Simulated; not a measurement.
# C2B4Tb2Ni4, PBE: a self-consistent calculation at fixed positions

Program: an electronic-structure code (development build), plane waves with its own PAW datasets. The cell matches entry 1521228 of the Crystallography Open Database, at 1.034 times its volume per atom.

## Input

Lengths are in Å, energies in eV and positions fractional. Keys for the starting density, mixing and convergence are left out.

```yaml
crystal:
  lattice:
    - [0.0, 3.58747138, 0.0]
    - [1.79373569, -1.79373569, 5.28297421]
    - [-3.58747138, 0.0, 10.56594841]
  atoms:
    - { symbol: C, position: [0.0, 0.0, 0.0] }
    - { symbol: C, position: [0.5, 0.0, 0.5] }
    - { symbol: B, position: [0.07125, 0.1425, 0.07125] }
    - { symbol: B, position: [0.57125, 0.1425, 0.57125] }
    - { symbol: B, position: [0.42875, 0.8575, 0.42875] }
    - { symbol: B, position: [0.92875, 0.8575, 0.92875] }
    - { symbol: Tb, position: [0.25, 0.5, 0.25], spin: 6.0 }
    - { symbol: Tb, position: [0.75, 0.5, 0.75], spin: 6.0 }
    - { symbol: Ni, position: [0.125, 0.25, 0.625], spin: 2.0 }
    - { symbol: Ni, position: [0.625, 0.25, 0.125], spin: 2.0 }
    - { symbol: Ni, position: [0.375, 0.75, 0.875], spin: 2.0 }
    - { symbol: Ni, position: [0.875, 0.75, 0.375], spin: 2.0 }
kpoints:
  mp_grid: { grid: [6, 5, 3], shift: [0.5, 0.0, 0.0] }
magnetization:
  spin_polarized: true
scf:
  occupations: { method: fermi_dirac, width: 0.0204 }
hamiltonian:
  pseudopotentials: { kind: paw }
  xc: pbe
basis:
  ecutwfc: 420
```

## Result

- Free energy: -44377.7864 eV per cell, -3698.1489 eV per atom (its zero depends on the PAW datasets)
- Energy extrapolated to zero smearing: -44377.7778 eV per cell
- Valence electrons: 130
- k-points at the start of the run: 45
- Spin: collinear
- Total spin moment of the cell: about 11.7 μB

Electrons near each atom are the smooth valence density's integral over a sphere (radii in Å: C 1.06, B 1.15, Tb 1.40, Ni 1.38). The spheres may overlap, only waves up to 11 Å⁻¹ are summed, and the values aren't ionic charges. The spin moments are the program's own, from other spheres that don't overlap.

| Atom | Electrons | Spin moment, μB |
|---|---|---|
| C 1 | 4.19 | -0.02 |
| C 2 | 4.19 | -0.02 |
| B 3 | 3.30 | -0.01 |
| B 4 | 3.30 | -0.01 |
| B 5 | 3.30 | -0.01 |
| B 6 | 3.30 | -0.01 |
| Tb 7 | 16.91 | 5.83 |
| Tb 8 | 16.91 | 5.83 |
| Ni 9 | 18.06 | 0.03 |
| Ni 10 | 18.06 | 0.03 |
| Ni 11 | 18.06 | 0.03 |
| Ni 12 | 18.06 | 0.03 |

Long-wave Fourier components of the smooth valence density, as its integral over the cell times exp(-iG·r), in electrons:

| h k l | d, Å | Re | Im |
|---|---|---|---|
| 0 1 2 | 5.283 | -29.1 | 0.00 |
| 0 1 0 | 3.397 | -15.7 | 0.00 |
| 1 0 1 | 3.397 | -15.7 | 0.00 |
| 1 -1 -1 | 3.397 | -15.7 | 0.00 |
| 0 0 2 | 3.397 | -15.7 | 0.00 |
| 0 2 4 | 2.642 | 71.8 | 0.00 |
| 1 0 -1 | 2.537 | -21.7 | 0.00 |
| 1 -1 1 | 2.537 | -21.7 | 0.00 |
| 0 2 2 | 2.513 | -19.3 | 0.00 |
| 1 1 3 | 2.513 | -19.4 | 0.00 |
| 1 -2 -3 | 2.513 | -19.4 | 0.00 |
| 0 1 4 | 2.513 | -19.3 | 0.00 |
| 1 1 1 | 2.287 | 66.8 | 0.00 |
| 1 -2 -1 | 2.287 | 66.8 | 0.00 |

This state isn't known to be the ground state. An open f shell has many self-consistent states, and a run often ends in a higher one.
